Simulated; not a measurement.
# F6FeCu, r2SCAN +U: a self-consistent calculation at fixed positions

Program: an electronic-structure code (development build), plane waves with its own PAW datasets. The cell is a known structure type with other elements put in, at an estimated volume. It was generated, and needn't be a real material.

## Input

Lengths are in Å, energies in eV and positions fractional. Keys for the starting density, mixing and convergence are left out.

```yaml
crystal:
  lattice:
    - [2.82480625, 1.41471803, 4.01001461]
    - [-2.12684469, 4.29768643, 0.0]
    - [-2.34419988, 1.41471803, 4.01001461]
  atoms:
    - { symbol: F, position: [0.748, 0.247, 0.123] }
    - { symbol: F, position: [0.252, 0.753, 0.877] }
    - { symbol: F, position: [0.737, 0.61, 0.529] }
    - { symbol: F, position: [0.263, 0.39, 0.471] }
    - { symbol: Fe, position: [0.5, 0.5, 0.0], spin: -3.0 }
    - { symbol: Cu, position: [0.0, 0.0, 0.0], spin: 5.0 }
    - { symbol: F, position: [0.25, 0.133, 0.114] }
    - { symbol: F, position: [0.75, 0.867, 0.886] }
kpoints:
  mp_grid: { grid: [4, 5, 5], shift: [0.0, 0.5, 0.5] }
magnetization:
  spin_polarized: true
scf:
  occupations: { method: fermi_dirac, width: 0.0109 }
  lower_state_search: "off"
hamiltonian:
  pseudopotentials: { kind: paw }
  xc: r2scan
  hubbard:
    projectors: all-electron-ortho-atomic
    sites:
      - { species: Cu, l: d, u: 3.31, j: 0.62 }
      - { species: Fe, l: d, u: 5.66, j: 0.87 }
basis:
  ecutwfc: 500
```

## Result

- Free energy: -15972.6769 eV per cell, -1996.5846 eV per atom (its zero depends on the PAW datasets)
- Valence electrons: 77
- Spin: collinear
- Total spin moment of the cell: about -3.0 μB

Electrons near each atom are the smooth valence density's integral over a sphere (radii in Å: F 0.96, Fe 1.40, Cu 1.40). The spheres may overlap, only waves up to 11 Å⁻¹ are summed, and the values aren't ionic charges. The spin moments are the program's own, from other spheres that don't overlap.

| Atom | Electrons | Spin moment, μB |
|---|---|---|
| F 1 | 6.80 | 0.03 |
| F 2 | 6.80 | 0.03 |
| F 3 | 6.77 | 0.04 |
| F 4 | 6.77 | 0.04 |
| Fe 5 | 16.91 | -3.92 |
| Cu 6 | 19.58 | 1.18 |
| F 7 | 6.80 | 0.03 |
| F 8 | 6.80 | 0.03 |

Long-wave Fourier components of the smooth valence density, as its integral over the cell times exp(-iG·r), in electrons:

| h k l | d, Å | Re | Im |
|---|---|---|---|
| 1 0 0 | 4.348 | 2.03 | 0.00 |
| 0 1 0 | 4.053 | 2.21 | 0.00 |
| 1 0 1 | 4.010 | 2.37 | 0.00 |
| 0 1 1 | 3.955 | 2.92 | 0.00 |
| 0 0 1 | 3.639 | 33.0 | 0.00 |
| 1 1 1 | 3.490 | 32.1 | 0.00 |
| 1 -1 0 | 3.487 | 31.9 | 0.00 |
| 1 1 0 | 2.623 | 20.3 | 0.00 |
| 1 -1 -1 | 2.569 | 17.9 | 0.00 |
| 2 0 1 | 2.543 | 18.2 | 0.00 |
| 1 -1 1 | 2.469 | 11.6 | 0.00 |
| 1 1 2 | 2.425 | 7.80 | 0.00 |
| 0 2 1 | 2.397 | 8.34 | 0.00 |
| 1 0 -1 | 2.267 | 5.00 | 0.00 |

This state isn't known to be the ground state.
